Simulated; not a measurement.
# Pr2Bi2, PBE +U: a self-consistent calculation at fixed positions

Program: an electronic-structure code (development build), plane waves with its own PAW datasets. The cell is strained, with displaced atoms. It was generated, and needn't be a real material.

## Input

Lengths are in Å, energies in eV and positions fractional. Keys for the starting density, mixing and convergence are left out.

```yaml
crystal:
  lattice:
    - [-3.211247, 0.086356, 3.260819]
    - [3.251995, -0.032729, 3.301566]
    - [-0.119085, 6.257316, 0.053627]
  atoms:
    - { symbol: Pr, position: [0.006331, 0.047117, 0.002676] }
    - { symbol: Pr, position: [0.46029, 0.532994, 0.507845] }
    - { symbol: Bi, position: [0.960535, 0.943796, 0.472994] }
    - { symbol: Bi, position: [0.481635, 0.507198, 0.062204] }
kpoints:
  mp_grid: { grid: [4, 4, 3], shift: [0.5, 0.5, 0.5] }
magnetization:
  spin_polarized: false
scf:
  occupations: { method: fermi_dirac, width: 0.0304 }
hamiltonian:
  pseudopotentials: { kind: paw }
  xc: pbe
  hubbard:
    projectors: all-electron-ortho-atomic
    sites: [{ species: Pr, l: f, u_eff: 6.64 }]
basis:
  ecutwfc: 420
```

## Result

- Free energy: -38660.1638 eV per cell, -9665.0409 eV per atom (its zero depends on the PAW datasets)
- Energy extrapolated to zero smearing: -38660.1638 eV per cell
- Valence electrons: 56
- k-points at the start of the run: 24
- Spin: not polarised

Electrons near each atom are the smooth valence density's integral over a sphere (radii in Å: Pr 1.40, Bi 1.40). The spheres may overlap, only waves up to 11 Å⁻¹ are summed, and the values aren't ionic charges.

| Atom | Electrons |
|---|---|
| Pr 1 | 10.36 |
| Pr 2 | 10.46 |
| Bi 3 | 13.11 |
| Bi 4 | 13.13 |

Eigenvalues of the Hubbard occupation matrices (for one spin):

- Pr 1 4f: 0.00 0.00 0.00 0.01 0.01 0.01 0.99
- Pr 2 4f: 0.00 0.01 0.01 0.01 0.01 0.02 0.99

Long-wave Fourier components of the smooth valence density, as its integral over the cell times exp(-iG·r), in electrons:

| h k l | d, Å | Re | Im |
|---|---|---|---|
| 0 0 1 | 6.253 | -0.80 | -6.70 |
| 0 1 0 | 4.633 | -0.90 | 3.67 |
| 1 0 0 | 4.574 | -0.04 | -1.02 |
| 1 0 1 | 3.761 | -4.09 | -0.28 |
| 0 1 -1 | 3.750 | -4.74 | -8.27 |
| 0 1 1 | 3.696 | -3.51 | -4.77 |
| 1 0 -1 | 3.626 | -4.16 | -3.48 |
| 1 1 0 | 3.281 | 28.0 | 3.76 |
| 1 -1 0 | 3.230 | 28.3 | 4.70 |
| 0 0 2 | 3.127 | 25.2 | -3.84 |
| 1 1 1 | 2.926 | 1.42 | -9.59 |
| 1 -1 1 | 2.915 | 0.12 | -3.12 |
| 1 1 -1 | 2.885 | -0.33 | -1.87 |
| 1 -1 -1 | 2.827 | -0.40 | 4.82 |

A later search on this cell and these settings reached a state 5.8 meV per atom lower, so the state above isn't the ground state.
